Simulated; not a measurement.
# CaB6Cd3Zr, PBE: a self-consistent calculation at fixed positions

Program: an electronic-structure code (development build), plane waves with its own PAW datasets. The cell is a stack of two films. It was generated, and needn't be a real material.

## Input

Lengths are in Å, energies in eV and positions fractional. Keys for the starting density, mixing and convergence are left out.

```yaml
crystal:
  lattice:
    - [4.294485, -0.024904, -0.039926]
    - [0.024904, -4.322649, -0.070723]
    - [-0.083095, 0.14719, 8.610213]
  atoms:
    - { symbol: Ca, position: [0.26848, 0.591103, 0.283473] }
    - { symbol: B, position: [0.766284, 0.0914, 0.372782] }
    - { symbol: B, position: [0.773155, 0.090397, 0.195546] }
    - { symbol: B, position: [0.75911, 0.783995, 0.064295] }
    - { symbol: B, position: [0.766773, 0.387033, 0.065598] }
    - { symbol: B, position: [0.468257, 0.087058, 0.064959] }
    - { symbol: B, position: [0.075001, 0.097844, 0.061451] }
    - { symbol: Cd, position: [0.372755, 0.699697, 0.584114] }
    - { symbol: Cd, position: [0.876273, 0.200812, 0.585707] }
    - { symbol: Cd, position: [0.38595, 0.193517, 0.835275] }
    - { symbol: Zr, position: [0.885058, 0.705424, 0.841181] }
kpoints:
  mp_grid: { grid: [4, 4, 2], shift: [0.5, 0.5, 0.0] }
magnetization:
  spin_polarized: false
scf:
  occupations: { method: fermi_dirac }
  lower_state_search: "off"
hamiltonian:
  pseudopotentials: { kind: paw }
  xc: pbe
basis:
  ecutwfc: 420
```

## Result

- Free energy: -31695.9473 eV per cell, -2881.4498 eV per atom (its zero depends on the PAW datasets)
- Energy extrapolated to zero smearing: -31695.8711 eV per cell
- Valence electrons: 100
- k-points at the start of the run: 16
- Spin: not polarised

Electrons near each atom are the smooth valence density's integral over a sphere (radii in Å: Ca 1.40, B 1.15, Cd 1.40, Zr 1.40). The spheres may overlap, only waves up to 11 Å⁻¹ are summed, and the values aren't ionic charges.

| Atom | Electrons |
|---|---|
| Ca 1 | 8.45 |
| B 2 | 3.06 |
| B 3 | 3.79 |
| B 4 | 3.53 |
| B 5 | 3.28 |
| B 6 | 3.43 |
| B 7 | 3.23 |
| Cd 8 | 18.84 |
| Cd 9 | 19.13 |
| Cd 10 | 19.08 |
| Zr 11 | 10.26 |

Long-wave Fourier components of the smooth valence density, as its integral over the cell times exp(-iG·r), in electrons:

| h k l | d, Å | Re | Im |
|---|---|---|---|
| 0 0 1 | 8.605 | -9.84 | 26.9 |
| 0 1 0 | 4.321 | 3.17 | -7.35 |
| 0 0 2 | 4.303 | 2.15 | -9.04 |
| 1 0 0 | 4.294 | -5.94 | -5.54 |
| 0 1 -1 | 3.914 | -3.45 | -10.1 |
| 1 0 -1 | 3.871 | -5.03 | 5.62 |
| 1 0 1 | 3.814 | -0.53 | -3.83 |
| 0 1 1 | 3.811 | 12.1 | -0.29 |
| 0 1 -2 | 3.101 | -1.14 | 1.06 |
| 1 0 -2 | 3.068 | -3.73 | 13.2 |
| 1 1 0 | 3.063 | 11.4 | 2.39 |
| 1 -1 0 | 3.029 | -7.96 | 12.1 |
| 1 0 2 | 3.011 | 10.7 | 2.23 |
| 0 1 2 | 2.999 | 6.78 | 1.22 |

This state isn't known to be the ground state.
